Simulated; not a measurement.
# Ge3LaCo, PBE: a self-consistent calculation at fixed positions

Program: an electronic-structure code (development build), plane waves with its own PAW datasets. The cell is disordered. It was generated, and needn't be a real material.

## Input

Lengths are in Å, energies in eV and positions fractional. Keys for the starting density, mixing and convergence are left out.

```yaml
crystal:
  lattice:
    - [4.731508, -0.052773, -0.017915]
    - [0.093073, 4.810229, 0.097131]
    - [-0.53969, 0.156076, 4.461169]
  atoms:
    - { symbol: Ge, position: [0.519898, 0.818917, 0.103892] }
    - { symbol: La, position: [0.082401, 0.558978, 0.456574] }
    - { symbol: Ge, position: [0.096779, 0.122727, 0.962128] }
    - { symbol: Ge, position: [0.577959, 0.319066, 0.088655] }
    - { symbol: Co, position: [0.666414, 0.998735, 0.612993] }
kpoints:
  mp_grid: { grid: [4, 4, 4], shift: [0.0, 0.5, 0.5] }
magnetization:
  spin_polarized: false
scf:
  occupations: { method: fermi_dirac }
  lower_state_search: "off"
hamiltonian:
  pseudopotentials: { kind: paw }
  xc: pbe
basis:
  ecutwfc: 420
```

## Result

- Free energy: -24261.4840 eV per cell, -4852.2968 eV per atom (its zero depends on the PAW datasets)
- Energy extrapolated to zero smearing: -24261.4243 eV per cell
- Valence electrons: 70
- k-points at the start of the run: 32
- Spin: not polarised

Electrons near each atom are the smooth valence density's integral over a sphere (radii in Å: Ge 1.40, La 1.40, Co 1.39). The spheres may overlap, only waves up to 11 Å⁻¹ are summed, and the values aren't ionic charges.

| Atom | Electrons |
|---|---|
| Ge 1 | 13.29 |
| La 2 | 8.26 |
| Ge 3 | 13.09 |
| Ge 4 | 13.17 |
| Co 5 | 16.53 |

Long-wave Fourier components of the smooth valence density, as the integral over the cell of the density times exp(-iG·r), in electrons:

| h k l | d, Å | Re | Im |
|---|---|---|---|
| 0 1 0 | 4.805 | 16.9 | -5.55 |
| 1 0 0 | 4.695 | -13.8 | 9.78 |
| 0 0 1 | 4.455 | 12.6 | -2.64 |
| 1 0 -1 | 3.454 | -3.21 | -14.7 |
| 1 1 0 | 3.383 | -5.06 | 2.47 |
| 0 1 1 | 3.358 | 3.89 | 2.11 |
| 1 -1 0 | 3.333 | -4.72 | 13.5 |
| 0 1 -1 | 3.183 | -1.95 | -19.8 |
| 1 0 1 | 3.047 | -9.09 | 0.19 |
| 1 -1 -1 | 2.846 | 21.0 | -9.21 |
| 1 1 -1 | 2.764 | 16.5 | -16.8 |
| 1 1 1 | 2.629 | 4.65 | -23.7 |
| 1 -1 1 | 2.521 | 6.48 | -6.33 |
| 0 2 0 | 2.402 | 2.17 | 2.98 |

This state isn't known to be the ground state. Spin polarisation was switched off, and a magnetic state may lie much lower.
